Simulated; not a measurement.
# HoPb3, PBE: a self-consistent calculation at fixed positions

Program: an electronic-structure code (development build), plane waves with its own PAW datasets. The cell is a known structure type with other elements put in, then strained and with its atoms displaced. It was generated, and needn't be a real material.

## Input

Lengths are in Å, energies in eV and positions fractional. Keys for the starting density, mixing and convergence are left out.

```yaml
crystal:
  lattice:
    - [4.778908, -0.046071, 0.013597]
    - [-0.046071, 4.826453, 0.029239]
    - [0.013597, 0.029239, 4.909102]
  atoms:
    - { symbol: Ho, position: [0.993776, 0.971411, 0.990918] }
    - { symbol: Pb, position: [0.007031, 0.455855, 0.415911] }
    - { symbol: Pb, position: [0.534744, 0.050137, 0.49978] }
    - { symbol: Pb, position: [0.45418, 0.48867, 0.011586] }
kpoints:
  mp_grid: { grid: [4, 4, 4], shift: [0.0, 0.0, 0.0] }
magnetization:
  spin_polarized: false
scf:
  occupations: { method: fermi_dirac }
  lower_state_search: "off"
hamiltonian:
  pseudopotentials: { kind: paw }
  xc: pbe
basis:
  ecutwfc: 420
```

## Result

- Free energy: -47036.9890 eV per cell, -11759.2473 eV per atom (its zero depends on the PAW datasets)
- Energy extrapolated to zero smearing: -47036.6474 eV per cell
- Valence electrons: 63
- k-points at the start of the run: 36
- Spin: not polarised

Electrons near each atom are the smooth valence density's integral over a sphere (radii in Å: Ho 1.40, Pb 1.40). The spheres may overlap, only waves up to 11 Å⁻¹ are summed, and the values aren't ionic charges.

| Atom | Electrons |
|---|---|
| Ho 1 | 18.96 |
| Pb 2 | 12.15 |
| Pb 3 | 12.09 |
| Pb 4 | 12.11 |

Long-wave Fourier components of the smooth valence density, as its integral over the cell times exp(-iG·r), in electrons:

| h k l | d, Å | Re | Im |
|---|---|---|---|
| 0 0 1 | 4.909 | 7.95 | -5.25 |
| 0 1 0 | 4.825 | 6.15 | -3.90 |
| 1 0 0 | 4.778 | 7.19 | -0.52 |
| 0 1 1 | 3.462 | 3.63 | 12.3 |
| 1 0 1 | 3.434 | 7.11 | -6.23 |
| 1 -1 0 | 3.428 | 6.33 | 1.64 |
| 0 1 -1 | 3.421 | 6.35 | 1.12 |
| 1 0 -1 | 3.414 | 7.88 | -0.47 |
| 1 1 0 | 3.363 | 6.68 | 8.38 |
| 1 -1 -1 | 2.817 | 31.0 | -5.12 |
| 1 -1 1 | 2.805 | 33.5 | 2.01 |
| 1 1 1 | 2.791 | 30.0 | 6.70 |
| 1 1 -1 | 2.758 | 31.2 | -0.53 |
| 0 0 2 | 2.454 | 26.2 | 5.55 |

This state isn't known to be the ground state.
